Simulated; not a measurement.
# Pt9V3, PBE: a self-consistent calculation at fixed positions

Program: an electronic-structure code (development build), plane waves with its own PAW datasets. The cell is a slab in vacuum. It was generated, and needn't be a real material.

## Input

Lengths are in Å, energies in eV and positions fractional. Keys for the starting density, mixing and convergence are left out.

```yaml
crystal:
  lattice:
    - [3.771054, 0.0, 0.0]
    - [0.00263, 7.597145, 0.0]
    - [0.0, 0.0, 14.270406]
  atoms:
    - { symbol: Pt, position: [0.73787, 0.972413, 0.078651] }
    - { symbol: Pt, position: [0.248554, 0.493982, 0.208056] }
    - { symbol: Pt, position: [0.787219, 0.993269, 0.322445] }
    - { symbol: Pt, position: [0.726672, 0.499076, 0.065037] }
    - { symbol: Pt, position: [0.1949, 0.986827, 0.192416] }
    - { symbol: Pt, position: [0.69004, 0.512019, 0.322241] }
    - { symbol: Pt, position: [0.190383, 0.227761, 0.065834] }
    - { symbol: Pt, position: [0.766839, 0.747252, 0.189287] }
    - { symbol: Pt, position: [0.246801, 0.19072, 0.327001] }
    - { symbol: V, position: [0.269308, 0.760467, 0.052161] }
    - { symbol: V, position: [0.73037, 0.243713, 0.194468] }
    - { symbol: V, position: [0.218401, 0.752442, 0.314686] }
kpoints:
  mp_grid: { grid: [5, 3, 1], shift: [0.0, 0.0, 0.0] }
magnetization:
  spin_polarized: false
scf:
  occupations: { method: fermi_dirac }
  lower_state_search: "off"
hamiltonian:
  pseudopotentials: { kind: paw }
  xc: pbe
basis:
  ecutwfc: 420
```

## Result

- Free energy: -121436.1310 eV per cell, -10119.6776 eV per atom (its zero depends on the PAW datasets)
- Energy extrapolated to zero smearing: -121435.8667 eV per cell
- Valence electrons: 201
- k-points at the start of the run: 8
- Spin: not polarised

Electrons near each atom are the smooth valence density's integral over a sphere (radii in Å: Pt 1.40, V 1.40). The spheres may overlap, only waves up to 11 Å⁻¹ are summed, and the values aren't ionic charges.

| Atom | Electrons |
|---|---|
| Pt 1 | 17.59 |
| Pt 2 | 17.42 |
| Pt 3 | 17.54 |
| Pt 4 | 17.01 |
| Pt 5 | 17.89 |
| Pt 6 | 17.20 |
| Pt 7 | 17.05 |
| Pt 8 | 17.72 |
| Pt 9 | 17.31 |
| V 10 | 12.19 |
| V 11 | 12.51 |
| V 12 | 12.54 |

Long-wave Fourier components of the smooth valence density, as its integral over the cell times exp(-iG·r), in electrons:

| h k l | d, Å | Re | Im |
|---|---|---|---|
| 0 0 1 | 14.270 | 52.7 | -147 |
| 0 1 0 | 7.597 | 9.15 | 1.96 |
| 0 0 2 | 7.135 | -44.0 | -34.9 |
| 0 1 1 | 6.706 | 3.08 | -4.68 |
| 0 1 -1 | 6.706 | -1.76 | 9.84 |
| 0 1 2 | 5.201 | 2.27 | -4.91 |
| 0 1 -2 | 5.201 | -5.71 | -2.62 |
| 0 0 3 | 4.757 | 23.9 | -11.0 |
| 0 1 3 | 4.032 | -4.88 | -9.81 |
| 0 1 -3 | 4.032 | 5.28 | 0.87 |
| 0 2 0 | 3.799 | 13.2 | -5.19 |
| 1 0 0 | 3.771 | 5.76 | 3.89 |
| 0 2 1 | 3.671 | -6.24 | -5.00 |
| 0 2 -1 | 3.671 | 4.24 | 18.5 |

This state isn't known to be the ground state.
